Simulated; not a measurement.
# CuSmO2, PBE +U: a self-consistent calculation at fixed positions

Program: an electronic-structure code (development build), plane waves with its own PAW datasets. The cell matches entry 9008172 of the Crystallography Open Database, at 0.981 times its volume per atom.

## Input

Lengths are in Å, energies in eV and positions fractional. Keys for the starting density, mixing and convergence are left out.

```yaml
crystal:
  lattice:
    - [1.81824134, 1.04976114, 5.65674752]
    - [-1.81824134, 1.04976114, 5.65674752]
    - [0.0, -2.09952228, 5.65674752]
  atoms:
    - { symbol: Cu, position: [0.0, 0.0, 0.0] }
    - { symbol: Sm, position: [0.5, 0.5, 0.5] }
    - { symbol: O, position: [0.108, 0.108, 0.108] }
    - { symbol: O, position: [0.892, 0.892, 0.892] }
kpoints:
  mp_grid: { grid: [6, 6, 6], shift: [0.0, 0.0, 0.0] }
magnetization:
  spin_polarized: true
scf:
  occupations: { method: fermi_dirac }
hamiltonian:
  pseudopotentials: { kind: paw }
  xc: pbe
  hubbard:
    projectors: all-electron-ortho-atomic
    sites: [{ species: Cu, l: d, u_eff: 5.24 }]
basis:
  ecutwfc: 420
```

## Result

- Free energy: -16007.3396 eV per cell, -4001.8349 eV per atom (its zero depends on the PAW datasets)
- Energy extrapolated to zero smearing: -16007.2671 eV per cell
- Valence electrons: 47
- k-points at the start of the run: 32
- Spin: collinear
- Total spin moment of the cell: about 5.0 μB

Electrons near each atom are the smooth valence density's integral over a sphere (radii in Å: Cu 1.40, Sm 1.40, O 0.95). The spheres may overlap, only waves up to 11 Å⁻¹ are summed, and the values aren't ionic charges. The spin moments are the program's own, from other spheres that don't overlap.

| Atom | Electrons | Spin moment, μB |
|---|---|---|
| Cu 1 | 19.02 | -0.02 |
| Sm 2 | 13.81 | 4.96 |
| O 3 | 5.71 | -0.08 |
| O 4 | 5.71 | -0.08 |

Eigenvalues of the Hubbard occupation matrices (spin up; spin down):

- Cu 1 3d: 0.88 0.99 0.99 1.00 1.00; 0.89 0.99 0.99 1.00 1.00

Long-wave Fourier components of the smooth valence density, as its integral over the cell times exp(-iG·r), in electrons:

| h k l | d, Å | Re | Im |
|---|---|---|---|
| 1 1 1 | 5.657 | -0.60 | 0.00 |
| 0 0 1 | 3.096 | 13.0 | 0.00 |
| 1 0 0 | 3.096 | 13.0 | 0.00 |
| 0 1 0 | 3.096 | 13.0 | 0.00 |
| 1 0 1 | 2.953 | 24.9 | 0.00 |
| 1 1 0 | 2.953 | 24.9 | 0.00 |
| 0 1 1 | 2.953 | 24.9 | 0.00 |
| 2 2 2 | 2.828 | 17.3 | 0.00 |
| 1 1 2 | 2.529 | 13.4 | 0.00 |
| 2 1 1 | 2.529 | 13.4 | 0.00 |
| 1 2 1 | 2.529 | 13.4 | 0.00 |
| 2 1 2 | 2.309 | -0.81 | 0.00 |
| 1 2 2 | 2.309 | -0.81 | 0.00 |
| 2 2 1 | 2.309 | -0.81 | 0.00 |

This state isn't known to be the ground state. An open f shell has many self-consistent states, and a run often ends in a higher one.
